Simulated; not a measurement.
# Cl2O8Cu4As2, PBE: a self-consistent calculation at fixed positions

Program: an electronic-structure code (development build), plane waves with its own PAW datasets. The cell is strained, with displaced atoms. It was generated, and needn't be a real material.

## Input

Lengths are in Å, energies in eV and positions fractional. Keys for the starting density, mixing and convergence are left out.

```yaml
crystal:
  lattice:
    - [7.086333, -0.133707, 0.204744]
    - [-0.128107, 6.375854, -0.209223]
    - [0.047447, -0.15461, 4.935537]
  atoms:
    - { symbol: Cl, position: [0.245524, 0.24866, 0.841996] }
    - { symbol: Cl, position: [0.78635, 0.748487, 0.173883] }
    - { symbol: O, position: [0.184667, 0.534118, 0.312118] }
    - { symbol: O, position: [0.804088, 0.021916, 0.694162] }
    - { symbol: O, position: [0.799804, 0.45434, 0.701322] }
    - { symbol: O, position: [0.193568, 0.947659, 0.294429] }
    - { symbol: Cu, position: [0.989626, 0.991655, 0.019775] }
    - { symbol: Cu, position: [0.000828, 0.490547, 0.017659] }
    - { symbol: O, position: [0.455805, 0.749496, 0.657674] }
    - { symbol: O, position: [0.551665, 0.281502, 0.315146] }
    - { symbol: O, position: [0.053658, 0.768462, 0.757035] }
    - { symbol: O, position: [0.931685, 0.240205, 0.221665] }
    - { symbol: Cu, position: [0.26199, 0.268971, 0.364438] }
    - { symbol: Cu, position: [0.71978, 0.750649, 0.630218] }
    - { symbol: As, position: [0.222448, 0.764601, 0.546627] }
    - { symbol: As, position: [0.744951, 0.255828, 0.476572] }
kpoints:
  mp_grid: { grid: [3, 3, 4], shift: [0.0, 0.0, 0.0] }
magnetization:
  spin_polarized: false
scf:
  occupations: { method: cold, width: 0.1784 }
  lower_state_search: "off"
hamiltonian:
  pseudopotentials: { kind: paw }
  xc: pbe
basis:
  ecutwfc: 420
```

## Result

- Free energy: -42901.0489 eV per cell, -2681.3156 eV per atom (its zero depends on the PAW datasets)
- Energy extrapolated to zero smearing: -42901.0595 eV per cell
- Valence electrons: 168
- k-points at the start of the run: 19
- Spin: not polarised

Electrons near each atom are the smooth valence density's integral over a sphere (radii in Å: Cl 1.28, O 0.95, Cu 1.40, As 1.40). The spheres may overlap, only waves up to 11 Å⁻¹ are summed, and the values aren't ionic charges.

| Atom | Electrons |
|---|---|
| Cl 1 | 6.25 |
| Cl 2 | 6.33 |
| O 3 | 5.72 |
| O 4 | 5.61 |
| O 5 | 5.78 |
| O 6 | 5.68 |
| Cu 7 | 19.13 |
| Cu 8 | 18.67 |
| O 9 | 5.67 |
| O 10 | 5.76 |
| O 11 | 5.96 |
| O 12 | 5.74 |
| Cu 13 | 18.75 |
| Cu 14 | 19.07 |
| As 15 | 16.39 |
| As 16 | 16.14 |

Long-wave Fourier components of the smooth valence density, as its integral over the cell times exp(-iG·r), in electrons:

| h k l | d, Å | Re | Im |
|---|---|---|---|
| 1 0 0 | 7.080 | 41.8 | 1.78 |
| 0 1 0 | 6.363 | -1.42 | 0.68 |
| 0 0 1 | 4.925 | -18.6 | -3.21 |
| 1 -1 0 | 4.823 | 9.46 | -0.47 |
| 1 1 0 | 4.647 | -5.24 | 3.10 |
| 1 0 1 | 4.114 | 15.1 | -5.08 |
| 0 1 -1 | 4.019 | 36.1 | -5.21 |
| 1 0 -1 | 3.975 | 58.8 | 5.34 |
| 0 1 1 | 3.781 | -32.9 | 0.64 |
| 1 -1 1 | 3.578 | 3.67 | -0.28 |
| 2 0 0 | 3.540 | -27.2 | -4.77 |
| 1 1 -1 | 3.417 | -12.6 | -0.38 |
| 1 1 1 | 3.344 | -1.16 | 0.45 |
| 1 -1 -1 | 3.327 | 8.31 | 2.36 |

This state isn't known to be the ground state.
